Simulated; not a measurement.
# SrInHSi, a composed functional: a self-consistent calculation at fixed positions

Program: an electronic-structure code (development build), plane waves with its own PAW datasets. The cell is a known structure type with other elements put in, at an estimated volume, with no exact symmetry. It was generated, and needn't be a real material.

## Input

Lengths are in Å, energies in eV and positions fractional. Keys for the starting density, mixing and convergence are left out.

```yaml
crystal:
  lattice:
    - [2.10920953, 3.78710154, -0.01410893]
    - [-2.27895581, 3.88510385, -0.0463617]
    - [0.03852363, -0.04170175, 5.28734415]
  atoms:
    - { symbol: Sr, position: [0.995357, 0.00902, 0.984896] }
    - { symbol: In, position: [0.668753, 0.674582, 0.537278] }
    - { symbol: H, position: [0.677526, 0.674722, 0.902272] }
    - { symbol: Si, position: [0.329315, 0.334707, 0.449101] }
kpoints:
  mp_grid: { grid: [5, 5, 4], shift: [0.0, 0.0, 0.0] }
magnetization:
  spin_polarized: false
scf:
  occupations: { method: tetrahedron }
  lower_state_search: "off"
hamiltonian:
  pseudopotentials: { kind: paw }
  xc: { exchange: slater, correlation: pbe }
basis:
  ecutwfc: 420
```

## Result

- Free energy: -9413.5094 eV per cell, -2353.3773 eV per atom (its zero depends on the PAW datasets)
- Valence electrons: 28
- k-points at the start of the run: 51
- Spin: not polarised

Electrons near each atom are the smooth valence density's integral over a sphere (radii in Å: Sr 1.40, In 1.40, H 0.66, Si 1.40). The spheres may overlap, only waves up to 11 Å⁻¹ are summed, and the values aren't ionic charges.

| Atom | Electrons |
|---|---|
| Sr 1 | 7.98 |
| In 2 | 11.67 |
| H 3 | 0.59 |
| Si 4 | 3.19 |

Long-wave Fourier components of the smooth valence density, as its integral over the cell times exp(-iG·r), in electrons:

| h k l | d, Å | Re | Im |
|---|---|---|---|
| 0 0 1 | 5.287 | -4.83 | 2.81 |
| 0 1 0 | 3.881 | 0.40 | 6.84 |
| 1 1 0 | 3.833 | -0.62 | -6.73 |
| 1 0 0 | 3.735 | 0.16 | 7.07 |
| 0 1 -1 | 3.159 | 11.0 | -5.23 |
| 1 1 -1 | 3.126 | 7.03 | 5.37 |
| 0 1 1 | 3.099 | 6.19 | -5.89 |
| 1 1 1 | 3.081 | 11.2 | 4.17 |
| 1 0 1 | 3.057 | 6.30 | -5.37 |
| 1 0 -1 | 3.044 | 10.7 | -4.51 |
| 0 0 2 | 2.643 | 10.5 | -1.35 |
| 1 2 0 | 2.252 | 9.15 | -0.96 |
| 0 1 -2 | 2.205 | -1.35 | 2.77 |
| 1 -1 0 | 2.192 | 8.74 | 0.45 |

This state isn't known to be the ground state.
